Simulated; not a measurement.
# Co8B4, PBE: a self-consistent calculation at fixed positions

Program: an electronic-structure code (development build), plane waves with its own PAW datasets. The cell is disordered. It was generated, and needn't be a real material.

## Input

Lengths are in Å, energies in eV and positions fractional. Keys for the starting density, mixing and convergence are left out.

```yaml
crystal:
  lattice:
    - [5.216529, -0.367756, -0.114014]
    - [0.109625, 4.826749, 0.683206]
    - [0.493474, 0.000727, 4.201399]
  atoms:
    - { symbol: Co, position: [0.119553, 0.637592, 0.55235] }
    - { symbol: Co, position: [0.142108, 0.493262, 0.074525] }
    - { symbol: Co, position: [0.773369, 0.33902, 0.603188] }
    - { symbol: Co, position: [0.772177, 0.857771, 0.692262] }
    - { symbol: Co, position: [0.066886, 0.102647, 0.886294] }
    - { symbol: Co, position: [0.822644, 0.752619, 0.205573] }
    - { symbol: Co, position: [0.350192, 0.269433, 0.464537] }
    - { symbol: Co, position: [0.408043, 0.870891, 0.997878] }
    - { symbol: B, position: [0.569835, 0.4768, 0.088468] }
    - { symbol: B, position: [0.474662, 0.806721, 0.45234] }
    - { symbol: B, position: [0.631135, 0.129716, 0.190768] }
    - { symbol: B, position: [0.061812, 0.025205, 0.36217] }
kpoints:
  mp_grid: { grid: [4, 4, 4], shift: [0.5, 0.5, 0.0] }
magnetization:
  spin_polarized: false
scf:
  occupations: { method: fermi_dirac }
  lower_state_search: "off"
hamiltonian:
  pseudopotentials: { kind: paw }
  xc: pbe
basis:
  ecutwfc: 420
```

## Result

- Free energy: -41627.3377 eV per cell, -3468.9448 eV per atom (its zero depends on the PAW datasets)
- Energy extrapolated to zero smearing: -41627.0776 eV per cell
- Valence electrons: 148
- k-points at the start of the run: 32
- Spin: not polarised

Electrons near each atom are the smooth valence density's integral over a sphere (radii in Å: Co 1.39, B 1.15). The spheres may overlap, only waves up to 11 Å⁻¹ are summed, and the values aren't ionic charges.

| Atom | Electrons |
|---|---|
| Co 1 | 17.85 |
| Co 2 | 17.51 |
| Co 3 | 17.09 |
| Co 4 | 18.04 |
| Co 5 | 17.70 |
| Co 6 | 18.19 |
| Co 7 | 17.64 |
| Co 8 | 17.65 |
| B 9 | 3.08 |
| B 10 | 3.20 |
| B 11 | 3.17 |
| B 12 | 3.27 |

Long-wave Fourier components of the smooth valence density, as the integral over the cell of the density times exp(-iG·r), in electrons:

| h k l | d, Å | Re | Im |
|---|---|---|---|
| 1 0 0 | 5.196 | 20.1 | -3.88 |
| 0 1 0 | 4.817 | -0.29 | 11.5 |
| 0 0 1 | 4.165 | -2.95 | 7.88 |
| 1 -1 0 | 3.652 | 2.50 | 4.92 |
| 1 0 1 | 3.427 | -6.22 | -4.43 |
| 1 1 0 | 3.424 | -22.1 | 13.6 |
| 0 1 1 | 3.409 | 23.0 | 26.0 |
| 1 0 -1 | 3.098 | 10.3 | -18.4 |
| 0 1 -1 | 2.943 | 7.41 | 1.01 |
| 1 1 1 | 2.902 | 7.68 | -8.84 |
| 1 -1 -1 | 2.801 | 6.58 | 22.6 |
| 1 -1 1 | 2.694 | -6.12 | 16.1 |
| 2 0 0 | 2.598 | -19.8 | 3.59 |
| 1 1 -1 | 2.446 | -13.6 | -38.7 |

This state isn't known to be the ground state. Spin polarisation was switched off, and a magnetic state may lie much lower.
